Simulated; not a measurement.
# CsPdRb2F6, a composed functional: a self-consistent calculation at fixed positions

Program: an electronic-structure code (development build), plane waves with its own PAW datasets. The cell is a known structure type with other elements put in, at an estimated volume. It was generated, and needn't be a real material.

## Input

Lengths are in Å, energies in eV and positions fractional. Keys for the starting density, mixing and convergence are left out.

```yaml
crystal:
  lattice:
    - [0.0, 4.393084, 4.393084]
    - [4.393084, 0.0, 4.393084]
    - [4.393084, 4.393084, 0.0]
  atoms:
    - { symbol: Cs, position: [0.5, 0.5, 0.5] }
    - { symbol: Pd, position: [0.0, 0.0, 0.0] }
    - { symbol: Rb, position: [0.25, 0.25, 0.25] }
    - { symbol: Rb, position: [0.75, 0.75, 0.75] }
    - { symbol: F, position: [0.766, 0.234, 0.234] }
    - { symbol: F, position: [0.234, 0.766, 0.234] }
    - { symbol: F, position: [0.234, 0.766, 0.766] }
    - { symbol: F, position: [0.766, 0.234, 0.766] }
    - { symbol: F, position: [0.234, 0.234, 0.766] }
    - { symbol: F, position: [0.766, 0.766, 0.234] }
kpoints:
  mp_grid: { grid: [2, 2, 2], shift: [0, 0, 0] }
magnetization:
  spin_polarized: false
scf:
  occupations: { method: gaussian, width: 0.0529 }
hamiltonian:
  pseudopotentials: { kind: paw }
  xc: { preset: r2scan0, exx: 0.388 }
basis:
  ecutwfc: 500
```

## Result

The hybrid ran on the mesh above. Its free energy and density were then corrected to a 4×4×4 mesh, by adding the change that an r2SCAN run showed between the two meshes.

- Free energy: -24081.9532 eV per cell, -2408.1953 eV per atom (its zero depends on the PAW datasets)
- Valence electrons: 87
- k-points at the start of the run: 3
- Spin: not polarised

Electrons near each atom are the smooth valence density's integral over a sphere (radii in Å: Cs 1.40, Pd 1.40, Rb 1.40, F 0.96). The spheres may overlap, only waves up to 11 Å⁻¹ are summed, and the values aren't ionic charges.

| Atom | Electrons |
|---|---|
| Cs 1 | 6.99 |
| Pd 2 | 17.30 |
| Rb 3 | 7.45 |
| Rb 4 | 7.45 |
| F 5 | 6.77 |
| F 6 | 6.77 |
| F 7 | 6.77 |
| F 8 | 6.77 |
| F 9 | 6.77 |
| F 10 | 6.77 |

Long-wave Fourier components of the smooth valence density, as its integral over the cell times exp(-iG·r), in electrons:

| h k l | d, Å | Re | Im |
|---|---|---|---|
| 0 0 1 | 5.073 | 12.9 | 0.00 |
| 0 1 0 | 5.073 | 12.9 | 0.00 |
| 1 0 0 | 5.073 | 12.9 | 0.00 |
| 1 1 1 | 5.073 | 12.9 | 0.00 |
| 0 1 1 | 4.393 | 20.5 | 0.00 |
| 1 0 1 | 4.393 | 20.5 | 0.00 |
| 1 1 0 | 4.393 | 20.5 | 0.00 |
| 0 1 -1 | 3.106 | 12.8 | 0.00 |
| 1 0 -1 | 3.106 | 12.8 | 0.00 |
| 1 1 2 | 3.106 | 12.8 | 0.00 |
| 1 2 1 | 3.106 | 12.8 | 0.00 |
| 1 -1 0 | 3.106 | 12.8 | 0.00 |
| 2 1 1 | 3.106 | 12.8 | 0.00 |
| 0 1 2 | 2.649 | 7.07 | 0.00 |

This state isn't known to be the ground state.
